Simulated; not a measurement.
# TiF2W2Se4, r2SCAN: a self-consistent calculation at fixed positions

Program: an electronic-structure code (development build), plane waves with its own PAW datasets. The cell is a stack of two films. It was generated, and needn't be a real material.

## Input

Lengths are in Å, energies in eV and positions fractional. Keys for the starting density, mixing and convergence are left out.

```yaml
crystal:
  lattice:
    - [3.651584, -0.045327, 0.008741]
    - [1.786536, 3.003065, -0.137579]
    - [0.038669, -0.725087, 14.771689]
  atoms:
    - { symbol: Ti, position: [0.937246, 0.817049, 0.093198] }
    - { symbol: F, position: [0.252124, 0.197395, 0.168109] }
    - { symbol: F, position: [0.683525, 0.471333, 0.03342] }
    - { symbol: W, position: [0.077919, 0.982858, 0.800979] }
    - { symbol: W, position: [0.390243, 0.247736, 0.41325] }
    - { symbol: Se, position: [0.13047, 0.896577, 0.309388] }
    - { symbol: Se, position: [0.428048, 0.276109, 0.708947] }
    - { symbol: Se, position: [0.154032, 0.948386, 0.501288] }
    - { symbol: Se, position: [0.43104, 0.281776, 0.9041] }
kpoints:
  mp_grid: { grid: [6, 6, 2], shift: [0.0, 0.5, 0.0] }
magnetization:
  spin_polarized: false
scf:
  occupations: { method: fermi_dirac, width: 0.042 }
  lower_state_search: "off"
hamiltonian:
  pseudopotentials: { kind: paw }
  xc: r2scan
basis:
  ecutwfc: 500
```

## Result

- Free energy: -46831.5454 eV per cell, -5203.5050 eV per atom (its zero depends on the PAW datasets)
- Energy extrapolated to zero smearing: -46831.5199 eV per cell
- Valence electrons: 118
- k-points at the start of the run: 36
- Spin: not polarised

Electrons near each atom are the smooth valence density's integral over a sphere (radii in Å: Ti 1.40, F 0.96, W 1.40, Se 1.40). The spheres may overlap, only waves up to 11 Å⁻¹ are summed, and the values aren't ionic charges.

| Atom | Electrons |
|---|---|
| Ti 1 | 10.57 |
| F 2 | 6.70 |
| F 3 | 6.76 |
| W 4 | 12.59 |
| W 5 | 12.82 |
| Se 6 | 15.27 |
| Se 7 | 15.38 |
| Se 8 | 15.64 |
| Se 9 | 15.30 |

Long-wave Fourier components of the smooth valence density, as its integral over the cell times exp(-iG·r), in electrons:

| h k l | d, Å | Re | Im |
|---|---|---|---|
| 0 0 1 | 14.721 | 0.05 | 1.52 |
| 0 0 2 | 7.361 | -1.05 | 16.4 |
| 0 0 3 | 4.907 | -6.09 | -19.8 |
| 0 0 4 | 3.680 | 3.15 | -0.28 |
| 1 0 0 | 3.158 | -0.83 | -33.5 |
| 1 0 1 | 3.122 | -5.70 | 0.97 |
| 1 1 0 | 3.089 | 14.2 | 16.9 |
| 1 0 -1 | 3.055 | -2.80 | 33.1 |
| 1 1 -1 | 3.051 | 3.60 | 9.97 |
| 0 1 0 | 3.014 | 22.0 | -17.6 |
| 0 1 -1 | 3.010 | -31.6 | 2.67 |
| 1 1 1 | 2.995 | -17.8 | 6.80 |
| 1 0 2 | 2.959 | 11.8 | 2.62 |
| 0 0 5 | 2.944 | -29.7 | 3.17 |

This state isn't known to be the ground state.
